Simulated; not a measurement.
# Cu6Sn2, PBE: a self-consistent calculation at fixed positions

Program: an electronic-structure code (development build), plane waves with its own PAW datasets. The cell is disordered. It was generated, and needn't be a real material.

## Input

Lengths are in Å, energies in eV and positions fractional. Keys for the starting density, mixing and convergence are left out.

```yaml
crystal:
  lattice:
    - [4.520799, 0.164218, 0.085499]
    - [-0.13695, 5.306855, 0.176949]
    - [-0.565639, -0.230783, 4.88493]
  atoms:
    - { symbol: Cu, position: [0.448847, 0.637452, 0.718441] }
    - { symbol: Cu, position: [0.026657, 0.436735, 0.878492] }
    - { symbol: Sn, position: [0.783759, 0.825372, 0.076951] }
    - { symbol: Sn, position: [0.613166, 0.335375, 0.138051] }
    - { symbol: Cu, position: [0.28835, 0.688213, 0.247897] }
    - { symbol: Cu, position: [0.257459, 0.022302, 0.922078] }
    - { symbol: Cu, position: [0.074364, 0.132577, 0.374222] }
    - { symbol: Cu, position: [0.583531, 0.202331, 0.612912] }
kpoints:
  mp_grid: { grid: [4, 4, 4], shift: [0.0, 0.5, 0.0] }
magnetization:
  spin_polarized: false
scf:
  occupations: { method: fermi_dirac }
  lower_state_search: "off"
hamiltonian:
  pseudopotentials: { kind: paw }
  xc: pbe
basis:
  ecutwfc: 420
```

## Result

- Free energy: -51795.8808 eV per cell, -6474.4851 eV per atom (its zero depends on the PAW datasets)
- Energy extrapolated to zero smearing: -51795.8454 eV per cell
- Valence electrons: 142
- k-points at the start of the run: 32
- Spin: not polarised

Electrons near each atom are the smooth valence density's integral over a sphere (radii in Å: Cu 1.40, Sn 1.40). The spheres may overlap, only waves up to 11 Å⁻¹ are summed, and the values aren't ionic charges.

| Atom | Electrons |
|---|---|
| Cu 1 | 18.78 |
| Cu 2 | 18.79 |
| Sn 3 | 12.72 |
| Sn 4 | 12.73 |
| Cu 5 | 18.92 |
| Cu 6 | 18.97 |
| Cu 7 | 18.70 |
| Cu 8 | 18.73 |

Long-wave Fourier components of the smooth valence density, as its integral over the cell times exp(-iG·r), in electrons:

| h k l | d, Å | Re | Im |
|---|---|---|---|
| 0 1 0 | 5.311 | -0.50 | -8.91 |
| 0 0 1 | 4.899 | 16.2 | 4.85 |
| 1 0 0 | 4.503 | -9.49 | -22.7 |
| 0 1 -1 | 3.619 | -12.3 | 22.8 |
| 0 1 1 | 3.584 | 2.21 | 3.63 |
| 1 0 -1 | 3.489 | 13.3 | 10.7 |
| 1 1 0 | 3.452 | 19.8 | -15.6 |
| 1 -1 0 | 3.417 | -7.97 | 4.67 |
| 1 0 1 | 3.165 | 7.88 | -18.5 |
| 1 1 -1 | 2.936 | -24.1 | 8.49 |
| 1 -1 -1 | 2.897 | -6.22 | 0.76 |
| 1 1 1 | 2.720 | -16.4 | -24.1 |
| 1 -1 1 | 2.718 | -2.47 | -17.9 |
| 0 2 0 | 2.655 | -9.52 | -26.2 |

This state isn't known to be the ground state.
